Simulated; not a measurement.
# Cd2H4O4, a composed functional: a self-consistent calculation at fixed positions

Program: an electronic-structure code (development build), plane waves with its own PAW datasets. The cell is strained, with displaced atoms. It was generated, and needn't be a real material.

## Input

Lengths are in Å, energies in eV and positions fractional. Keys for the starting density, mixing and convergence are left out.

```yaml
crystal:
  lattice:
    - [-0.089242, 0.004263, 3.480699]
    - [5.823484, 0.026814, 0.005993]
    - [2.891319, 5.29259, 1.750391]
  atoms:
    - { symbol: Cd, position: [0.834415, 0.849632, 0.307339] }
    - { symbol: Cd, position: [0.145168, 0.155228, 0.698283] }
    - { symbol: H, position: [0.166842, 0.669612, 0.67422] }
    - { symbol: H, position: [0.847037, 0.347438, 0.326119] }
    - { symbol: H, position: [0.818593, 0.503462, 0.008621] }
    - { symbol: O, position: [0.48092, 0.113049, 0.007328] }
    - { symbol: O, position: [0.219594, 0.604999, 0.556369] }
    - { symbol: O, position: [0.773669, 0.161651, 0.437879] }
    - { symbol: H, position: [0.25813, 0.661804, 0.99614] }
    - { symbol: O, position: [0.930707, 0.68236, 0.006023] }
kpoints:
  mp_grid: { grid: [5, 4, 4], shift: [0.0, 0.0, 0.0] }
magnetization:
  spin_polarized: false
scf:
  occupations: { method: fermi_dirac }
  lower_state_search: "off"
hamiltonian:
  pseudopotentials: { kind: paw }
  xc:
    exchange: { pbe: { weight: 1.0, kappa: 1.212, mu: 0.2521 } }
    correlation: lyp
basis:
  ecutwfc: 420
```

## Result

- Free energy: -18918.6088 eV per cell, -1891.8609 eV per atom (its zero depends on the PAW datasets)
- Energy extrapolated to zero smearing: -18918.6033 eV per cell
- Valence electrons: 68
- k-points at the start of the run: 42
- Spin: not polarised

Electrons near each atom are the smooth valence density's integral over a sphere (radii in Å: Cd 1.40, H 0.66, O 0.95). The spheres may overlap, only waves up to 11 Å⁻¹ are summed, and the values aren't ionic charges.

| Atom | Electrons |
|---|---|
| Cd 1 | 18.63 |
| Cd 2 | 18.59 |
| H 3 | 1.11 |
| H 4 | 1.11 |
| H 5 | 0.77 |
| O 6 | 5.49 |
| O 7 | 5.85 |
| O 8 | 5.83 |
| H 9 | 0.71 |
| O 10 | 5.77 |

Long-wave Fourier components of the smooth valence density, as its integral over the cell times exp(-iG·r), in electrons:

| h k l | d, Å | Re | Im |
|---|---|---|---|
| 0 0 1 | 5.277 | -10.0 | -0.48 |
| 0 1 1 | 5.117 | 18.4 | -0.33 |
| 0 1 0 | 5.078 | 18.2 | 0.24 |
| 1 0 1 | 3.308 | 19.2 | 2.24 |
| 1 0 0 | 3.303 | 17.9 | 2.40 |
| 0 1 2 | 3.023 | -20.6 | 6.11 |
| 1 -1 0 | 3.020 | 15.4 | -0.03 |
| 0 1 -1 | 2.999 | -20.5 | 4.64 |
| 1 1 1 | 2.956 | 12.4 | 0.26 |
| 0 2 1 | 2.911 | 25.9 | -0.38 |
| 0 0 2 | 2.638 | -4.53 | 0.19 |
| 1 -1 -1 | 2.624 | -5.34 | -13.3 |
| 1 -1 1 | 2.619 | -5.11 | -12.4 |
| 1 1 2 | 2.586 | -7.76 | 10.4 |

This state isn't known to be the ground state.
